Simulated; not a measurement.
# PrO3Ba, PBE +U: a self-consistent calculation at fixed positions

Program: an electronic-structure code (development build), plane waves with its own PAW datasets. The cell is a known structure type with other elements put in, at an estimated volume. It was generated, and needn't be a real material.

## Input

Lengths are in Å, energies in eV and positions fractional. Keys for the starting density, mixing and convergence are left out.

```yaml
crystal:
  lattice:
    - [4.46480596, 0.0, 0.0]
    - [0.0, 4.46480596, 0.0]
    - [0.0, 0.0, 4.46480596]
  atoms:
    - { symbol: Pr, position: [0.0, 0.0, 0.0], spin: 2.0 }
    - { symbol: O, position: [0.5, 0.0, 0.0] }
    - { symbol: O, position: [0.0, 0.5, 0.0] }
    - { symbol: O, position: [0.0, 0.0, 0.5] }
    - { symbol: Ba, position: [0.5, 0.5, 0.5] }
kpoints:
  mp_grid: { grid: [4, 4, 4], shift: [0.5, 0.5, 0.5] }
magnetization:
  spin_polarized: true
scf:
  occupations: { method: gaussian, width: 0.0216 }
hamiltonian:
  pseudopotentials: { kind: paw }
  xc: pbe
  hubbard:
    sites: [{ species: Pr, l: f, u_eff: 6.2 }]
    projectors: all-electron-ortho-atomic
basis:
  ecutwfc: 420
```

## Result

- Free energy: -14591.1899 eV per cell, -2918.2380 eV per atom (its zero depends on the PAW datasets)
- Energy extrapolated to zero smearing: -14591.1899 eV per cell
- Valence electrons: 41
- k-points at the start of the run: 4
- Spin: collinear
- Total spin moment of the cell: about 1.0 μB

Electrons near each atom are the smooth valence density's integral over a sphere (radii in Å: Pr 1.40, O 0.95, Ba 1.40). The spheres may overlap, only waves up to 11 Å⁻¹ are summed, and the values aren't ionic charges. The spin moments are the program's own, from other spheres that don't overlap.

| Atom | Electrons | Spin moment, μB |
|---|---|---|
| Pr 1 | 10.61 | 1.09 |
| O 2 | 5.65 | -0.06 |
| O 3 | 5.65 | -0.06 |
| O 4 | 5.65 | -0.06 |
| Ba 5 | 7.29 | 0.00 |

Eigenvalues of the Hubbard occupation matrices (spin up; spin down):

- Pr 1 4f: 0.03 0.03 0.03 0.15 0.15 0.15 0.99; 0.00 0.03 0.03 0.03 0.09 0.09 0.09

Long-wave Fourier components of the smooth valence density, as the integral over the cell of the density times exp(-iG·r), in electrons:

| h k l | d, Å | Re | Im |
|---|---|---|---|
| 0 0 1 | 4.465 | 8.04 | 0.00 |
| 0 1 0 | 4.465 | 8.04 | 0.00 |
| 1 0 0 | 4.465 | 8.04 | 0.00 |
| 0 1 1 | 3.157 | 4.90 | 0.00 |
| 0 1 -1 | 3.157 | 4.90 | 0.00 |
| 1 0 1 | 3.157 | 4.90 | 0.00 |
| 1 0 -1 | 3.157 | 4.90 | 0.00 |
| 1 1 0 | 3.157 | 4.90 | 0.00 |
| 1 -1 0 | 3.157 | 4.90 | 0.00 |
| 1 1 1 | 2.578 | -10.4 | 0.00 |
| 1 1 -1 | 2.578 | -10.4 | 0.00 |
| 1 -1 1 | 2.578 | -10.4 | 0.00 |
| 1 -1 -1 | 2.578 | -10.4 | 0.00 |
| 0 0 2 | 2.232 | 15.2 | 0.00 |

This state isn't known to be the ground state. An open f shell has many self-consistent states, and a run often ends in a higher one.
